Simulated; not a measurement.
# F12K2Nb2, r2SCAN: a self-consistent calculation at fixed positions

Program: an electronic-structure code (development build), plane waves with its own PAW datasets. The cell matches entry 2310528 of the Crystallography Open Database, at 1.030 times its volume per atom.

## Input

Lengths are in Å, energies in eV and positions fractional. Keys for the starting density, mixing and convergence are left out.

```yaml
crystal:
  lattice:
    - [5.230422, 0.0, 0.0]
    - [0.0, 5.230422, 0.0]
    - [0.0, 0.0, 10.147827]
  atoms:
    - { symbol: F, position: [0.28, 0.13, 0.11] }
    - { symbol: F, position: [0.13, 0.72, 0.89] }
    - { symbol: F, position: [0.72, 0.87, 0.11] }
    - { symbol: F, position: [0.87, 0.28, 0.89] }
    - { symbol: F, position: [0.72, 0.13, 0.61] }
    - { symbol: F, position: [0.87, 0.72, 0.39] }
    - { symbol: F, position: [0.28, 0.87, 0.61] }
    - { symbol: F, position: [0.13, 0.28, 0.39] }
    - { symbol: F, position: [0.29, 0.71, 0.25] }
    - { symbol: F, position: [0.71, 0.71, 0.75] }
    - { symbol: F, position: [0.71, 0.29, 0.25] }
    - { symbol: F, position: [0.29, 0.29, 0.75] }
    - { symbol: K, position: [0.5, 0.5, 0.0] }
    - { symbol: K, position: [0.5, 0.5, 0.5] }
    - { symbol: Nb, position: [0.0, 0.0, 0.25] }
    - { symbol: Nb, position: [0.0, 0.0, 0.75] }
kpoints:
  mp_grid: { grid: [4, 4, 2], shift: [0.0, 0.0, 0.0] }
magnetization:
  spin_polarized: false
scf:
  occupations: { method: fermi_dirac }
  lower_state_search: "off"
hamiltonian:
  pseudopotentials: { kind: paw }
  xc: r2scan
basis:
  ecutwfc: 500
```

## Result

- Free energy: -21940.5176 eV per cell, -1371.2824 eV per atom (its zero depends on the PAW datasets)
- Energy extrapolated to zero smearing: -21940.5176 eV per cell
- Valence electrons: 128
- k-points at the start of the run: 12
- Spin: not polarised

Electrons near each atom are the smooth valence density's integral over a sphere (radii in Å: F 0.96, K 1.40, Nb 1.40). The spheres may overlap, only waves up to 11 Å⁻¹ are summed, and the values aren't ionic charges.

| Atom | Electrons |
|---|---|
| F 1 | 6.64 |
| F 2 | 6.64 |
| F 3 | 6.64 |
| F 4 | 6.64 |
| F 5 | 6.64 |
| F 6 | 6.64 |
| F 7 | 6.64 |
| F 8 | 6.64 |
| F 9 | 6.64 |
| F 10 | 6.64 |
| F 11 | 6.64 |
| F 12 | 6.64 |
| K 13 | 7.85 |
| K 14 | 7.85 |
| Nb 15 | 10.67 |
| Nb 16 | 10.67 |

Long-wave Fourier components of the smooth valence density, as its integral over the cell times exp(-iG·r), in electrons:

| h k l | d, Å | Re | Im |
|---|---|---|---|
| 0 1 0 | 5.230 | 11.4 | 0.00 |
| 1 0 0 | 5.230 | 11.4 | 0.00 |
| 0 0 2 | 5.074 | -21.2 | 0.00 |
| 1 1 0 | 3.699 | 22.6 | 0.00 |
| 1 -1 0 | 3.699 | 22.6 | 0.00 |
| 0 1 2 | 3.642 | -18.8 | -20.6 |
| 0 1 -2 | 3.642 | -18.8 | 20.6 |
| 1 0 2 | 3.642 | -18.8 | 20.6 |
| 1 0 -2 | 3.642 | -18.8 | -20.6 |
| 1 1 1 | 3.475 | 0.00 | -0.64 |
| 1 1 -1 | 3.475 | 0.00 | 0.64 |
| 1 -1 1 | 3.475 | 0.00 | 0.64 |
| 1 -1 -1 | 3.475 | 0.00 | -0.64 |
| 1 1 2 | 2.989 | -5.01 | 0.00 |

This state isn't known to be the ground state.
